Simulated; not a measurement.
# S6TlRb3, r2SCAN with spin-orbit coupling: a self-consistent calculation at fixed positions

Program: an electronic-structure code (development build), plane waves with its own PAW datasets. The cell is a known structure type with other elements put in, then strained and with its atoms displaced. It was generated, and needn't be a real material.

## Input

Lengths are in Å, energies in eV and positions fractional. Keys for the starting density, mixing and convergence are left out.

```yaml
crystal:
  lattice:
    - [0.002181, 7.167333, 0.004099]
    - [7.163046, 0.002181, -0.002385]
    - [3.584306, 3.581847, -5.08142]
  atoms:
    - { symbol: S, position: [0.006736, 0.277053, 0.010608] }
    - { symbol: S, position: [0.287684, 0.979661, 0.016587] }
    - { symbol: S, position: [0.006026, 0.71772, 0.000228] }
    - { symbol: S, position: [0.710512, 0.991042, 0.978185] }
    - { symbol: Tl, position: [0.003563, 0.991896, 0.012416] }
    - { symbol: S, position: [0.170908, 0.189534, 0.621203] }
    - { symbol: S, position: [0.804064, 0.796542, 0.408585] }
    - { symbol: Rb, position: [0.471275, 0.508987, 0.018919] }
    - { symbol: Rb, position: [0.764379, 0.274018, 0.490526] }
    - { symbol: Rb, position: [0.248793, 0.756163, 0.486236] }
kpoints:
  mp_grid: { grid: [3, 3, 4], shift: [0.5, 0.0, 0.0] }
magnetization:
  noncollinear: true
  spin_orbit: true
scf:
  occupations: { method: fermi_dirac }
hamiltonian:
  pseudopotentials: { kind: paw_fr }
  xc: r2scan
basis:
  ecutwfc: 500
```

## Result

- Free energy: -26668.4897 eV per cell, -2666.8490 eV per atom (its zero depends on the PAW datasets)
- Energy extrapolated to zero smearing: -26668.3355 eV per cell
- Valence electrons: 76
- k-points at the start of the run: 19
- Spin: spinor wavefunctions, with every site's spin moment under 0.01 μB

Electrons near each atom are the smooth valence density's integral over a sphere (radii in Å: S 1.32, Tl 1.40, Rb 1.40). The spheres may overlap, only waves up to 11 Å⁻¹ are summed, and the values aren't ionic charges.

| Atom | Electrons |
|---|---|
| S 1 | 5.69 |
| S 2 | 5.69 |
| S 3 | 5.75 |
| S 4 | 5.43 |
| Tl 5 | 13.67 |
| S 6 | 5.75 |
| S 7 | 5.73 |
| Rb 8 | 7.46 |
| Rb 9 | 7.56 |
| Rb 10 | 7.55 |

Long-wave Fourier components of the smooth valence density, as its integral over the cell times exp(-iG·r), in electrons:

| h k l | d, Å | Re | Im |
|---|---|---|---|
| 1 0 0 | 5.861 | 15.8 | -1.59 |
| 0 1 1 | 5.857 | 15.4 | 1.81 |
| 1 0 1 | 5.854 | 11.4 | -2.41 |
| 0 1 0 | 5.853 | 14.0 | 2.04 |
| 0 0 1 | 5.082 | 14.2 | -1.98 |
| 1 1 1 | 5.068 | 7.48 | 0.37 |
| 1 -1 0 | 5.065 | 7.92 | 0.73 |
| 1 -1 -1 | 3.590 | 15.3 | 1.12 |
| 1 1 0 | 3.589 | 15.3 | -1.24 |
| 1 1 2 | 3.588 | 12.7 | -1.37 |
| 1 -1 1 | 3.585 | 13.6 | 1.29 |
| 2 0 1 | 3.584 | 30.5 | -0.37 |
| 0 2 1 | 3.582 | 29.8 | -0.84 |
| 1 0 -1 | 3.064 | 2.25 | -1.74 |

A later search on this cell and these settings reached a state 4.6 meV per atom lower, so the state above isn't the ground state.
